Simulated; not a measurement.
# KHoF2, HSE06: a self-consistent calculation at fixed positions

Program: an electronic-structure code (development build), plane waves with its own PAW datasets. The cell is a known structure type with other elements put in, at an estimated volume. It was generated, and needn't be a real material.

## Input

Lengths are in Å, energies in eV and positions fractional. Keys for the starting density, mixing and convergence are left out.

```yaml
crystal:
  lattice:
    - [1.875223, 3.247978, 0.0]
    - [-1.875223, 3.247978, 0.0]
    - [0.0, -2.165319, 6.867152]
  atoms:
    - { symbol: K, position: [0.0, 0.0, 0.0] }
    - { symbol: Ho, position: [0.5, 0.5, 0.5], spin: 4.0 }
    - { symbol: F, position: [0.23376, 0.23376, 0.70128] }
    - { symbol: F, position: [0.76624, 0.76624, 0.29872] }
kpoints:
  mp_grid: { grid: [3, 3, 2], shift: [0, 0, 0] }
magnetization:
  spin_polarized: true
scf:
  occupations: { method: fermi_dirac }
hamiltonian:
  pseudopotentials: { kind: paw }
  xc: hse06
basis:
  ecutwfc: 420
```

## Result

The hybrid ran on the mesh above. Its free energy and density were then corrected to a 6×6×3 mesh, by adding the change that a PBE run showed between the two meshes.

- Free energy: -14478.2431 eV per cell, -3619.5608 eV per atom (its zero depends on the PAW datasets)
- Valence electrons: 44
- k-points at the start of the run: 8
- Spin: collinear
- Total spin moment of the cell: about 2.9 μB

Electrons near each atom are the smooth valence density's integral over a sphere (radii in Å: K 1.40, Ho 1.40, F 0.96). The spheres may overlap, only waves up to 11 Å⁻¹ are summed, and the values aren't ionic charges. The spin moments are the program's own, from other spheres that don't overlap.

| Atom | Electrons | Spin moment, μB |
|---|---|---|
| K 1 | 7.84 | 0.06 |
| Ho 2 | 18.93 | 3.04 |
| F 3 | 6.71 | 0.04 |
| F 4 | 6.71 | 0.04 |

Long-wave Fourier components of the smooth valence density, as its integral over the cell times exp(-iG·r), in electrons:

| h k l | d, Å | Re | Im |
|---|---|---|---|
| 0 0 1 | 6.867 | -15.1 | 0.00 |
| 0 0 2 | 3.434 | 10.8 | 0.00 |
| 1 0 0 | 3.208 | -7.83 | 0.00 |
| 1 1 -1 | 3.208 | -7.82 | 0.00 |
| 0 1 0 | 3.208 | -7.83 | 0.00 |
| 0 1 -1 | 3.098 | 8.17 | 0.00 |
| 1 0 -1 | 3.098 | 8.17 | 0.00 |
| 1 1 0 | 3.098 | 8.15 | 0.00 |
| 0 1 1 | 2.747 | 27.2 | 0.00 |
| 1 0 1 | 2.747 | 27.2 | 0.00 |
| 1 1 -2 | 2.747 | 27.3 | 0.00 |
| 0 1 -2 | 2.551 | -3.09 | 0.00 |
| 1 0 -2 | 2.551 | -3.09 | 0.00 |
| 1 1 1 | 2.551 | -3.08 | 0.00 |

This state isn't known to be the ground state. A hybrid can settle in a wrong state on a partly filled d or f shell, so these values are doubtful.
